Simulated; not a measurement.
# Lu4Co8, r2SCAN: a self-consistent calculation at fixed positions

Program: an electronic-structure code (development build), plane waves with its own PAW datasets. The cell is strained, with displaced atoms. It was generated, and needn't be a real material.

## Input

Lengths are in Å, energies in eV and positions fractional. Keys for the starting density, mixing and convergence are left out.

```yaml
crystal:
  lattice:
    - [-3.612399, -0.002603, 3.575813]
    - [3.637795, -0.00721, 3.601209]
    - [-0.004607, 7.213439, -0.009813]
  atoms:
    - { symbol: Lu, position: [0.962705, 0.978872, 0.992813] }
    - { symbol: Lu, position: [0.486251, 0.450225, 0.518492] }
    - { symbol: Lu, position: [0.029733, 0.606134, 0.290987] }
    - { symbol: Lu, position: [0.459693, 0.979462, 0.741449] }
    - { symbol: Co, position: [0.956485, 0.270245, 0.63527] }
    - { symbol: Co, position: [0.499937, 0.778148, 0.091798] }
    - { symbol: Co, position: [0.277859, 0.439369, 0.868347] }
    - { symbol: Co, position: [0.818713, 0.065789, 0.359115] }
    - { symbol: Co, position: [0.223189, 0.006772, 0.387004] }
    - { symbol: Co, position: [0.79675, 0.495294, 0.91883] }
    - { symbol: Co, position: [0.04103, 0.698065, 0.629116] }
    - { symbol: Co, position: [0.495213, 0.260885, 0.100997] }
kpoints:
  mp_grid: { grid: [4, 4, 3], shift: [0.0, 0.0, 0.0] }
magnetization:
  spin_polarized: false
scf:
  occupations: { method: fermi_dirac }
  lower_state_search: "off"
hamiltonian:
  pseudopotentials: { kind: paw }
  xc: r2scan
basis:
  ecutwfc: 500
```

## Result

- Free energy: -100023.4850 eV per cell, -8335.2904 eV per atom (its zero depends on the PAW datasets)
- Energy extrapolated to zero smearing: -100023.1795 eV per cell
- Valence electrons: 236
- k-points at the start of the run: 26
- Spin: not polarised

Electrons near each atom are the smooth valence density's integral over a sphere (radii in Å: Lu 1.40, Co 1.39). The spheres may overlap, only waves up to 11 Å⁻¹ are summed, and the values aren't ionic charges.

| Atom | Electrons |
|---|---|
| Lu 1 | 23.10 |
| Lu 2 | 23.06 |
| Lu 3 | 23.21 |
| Lu 4 | 23.08 |
| Co 5 | 16.92 |
| Co 6 | 16.70 |
| Co 7 | 16.93 |
| Co 8 | 16.90 |
| Co 9 | 17.04 |
| Co 10 | 16.81 |
| Co 11 | 16.95 |
| Co 12 | 16.73 |

Long-wave Fourier components of the smooth valence density, as the integral over the cell of the density times exp(-iG·r), in electrons:

| h k l | d, Å | Re | Im |
|---|---|---|---|
| 0 0 1 | 7.213 | 0.30 | 6.64 |
| 0 1 0 | 5.119 | -0.06 | -1.43 |
| 1 0 0 | 5.083 | 9.45 | -8.10 |
| 0 1 -1 | 4.180 | -2.78 | 14.2 |
| 0 1 1 | 4.169 | 16.1 | -2.26 |
| 1 0 -1 | 4.157 | -16.3 | 21.3 |
| 1 0 1 | 4.153 | -5.30 | 3.13 |
| 1 -1 0 | 3.625 | -6.37 | -13.5 |
| 0 0 2 | 3.607 | 14.6 | 4.05 |
| 1 1 0 | 3.588 | 9.87 | 17.3 |
| 1 -1 1 | 3.241 | 4.28 | -0.97 |
| 1 -1 -1 | 3.237 | 19.4 | 13.1 |
| 1 1 -1 | 3.216 | -24.8 | 10.7 |
| 1 1 1 | 3.209 | 4.26 | -15.4 |

This state isn't known to be the ground state. Spin polarisation was switched off, and a magnetic state may lie much lower.
